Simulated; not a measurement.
# GaTiNi2, a composed functional: a self-consistent calculation at fixed positions

Program: an electronic-structure code (development build), plane waves with its own PAW datasets. The cell is a known structure type with other elements put in, at an estimated volume. It was generated, and needn't be a real material.

## Input

Lengths are in Å, energies in eV and positions fractional. Keys for the starting density, mixing and convergence are left out.

```yaml
crystal:
  lattice:
    - [0.0, 2.881753, 2.881753]
    - [2.881753, 0.0, 2.881753]
    - [2.881753, 2.881753, 0.0]
  atoms:
    - { symbol: Ga, position: [0.0, 0.0, 0.0] }
    - { symbol: Ti, position: [0.5, 0.5, 0.5] }
    - { symbol: Ni, position: [0.25, 0.25, 0.25] }
    - { symbol: Ni, position: [0.75, 0.75, 0.75] }
kpoints:
  mp_grid: { grid: [5, 5, 5], shift: [0.0, 0.0, 0.0] }
magnetization:
  spin_polarized: false
scf:
  occupations: { method: fermi_dirac }
  lower_state_search: "off"
hamiltonian:
  pseudopotentials: { kind: paw }
  xc: { exchange: r2scan, correlation: pbe }
basis:
  ecutwfc: 500
```

## Result

- Free energy: -17985.3741 eV per cell, -4496.3435 eV per atom (its zero depends on the PAW datasets)
- Energy extrapolated to zero smearing: -17985.3225 eV per cell
- Valence electrons: 61
- k-points at the start of the run: 10
- Spin: not polarised

Electrons near each atom are the smooth valence density's integral over a sphere (radii in Å: Ga 1.40, Ti 1.40, Ni 1.38). The spheres may overlap, only waves up to 11 Å⁻¹ are summed, and the values aren't ionic charges.

| Atom | Electrons |
|---|---|
| Ga 1 | 12.51 |
| Ti 2 | 11.11 |
| Ni 3 | 17.98 |
| Ni 4 | 17.98 |

Long-wave Fourier components of the smooth valence density, as its integral over the cell times exp(-iG·r), in electrons:

| h k l | d, Å | Re | Im |
|---|---|---|---|
| 0 0 1 | 3.328 | 1.75 | 0.00 |
| 0 1 0 | 3.328 | 1.75 | 0.00 |
| 1 0 0 | 3.328 | 1.75 | 0.00 |
| 1 1 1 | 3.328 | 1.75 | 0.00 |
| 0 1 1 | 2.882 | -10.9 | 0.00 |
| 1 0 1 | 2.882 | -10.9 | 0.00 |
| 1 1 0 | 2.882 | -10.9 | 0.00 |
| 0 1 -1 | 2.038 | 33.2 | 0.00 |
| 1 0 -1 | 2.038 | 33.2 | 0.00 |
| 1 1 2 | 2.038 | 33.2 | 0.00 |
| 1 2 1 | 2.038 | 33.2 | 0.00 |
| 1 -1 0 | 2.038 | 33.2 | 0.00 |
| 2 1 1 | 2.038 | 33.2 | 0.00 |
| 1 1 -1 | 1.738 | 2.25 | 0.00 |

This state isn't known to be the ground state.
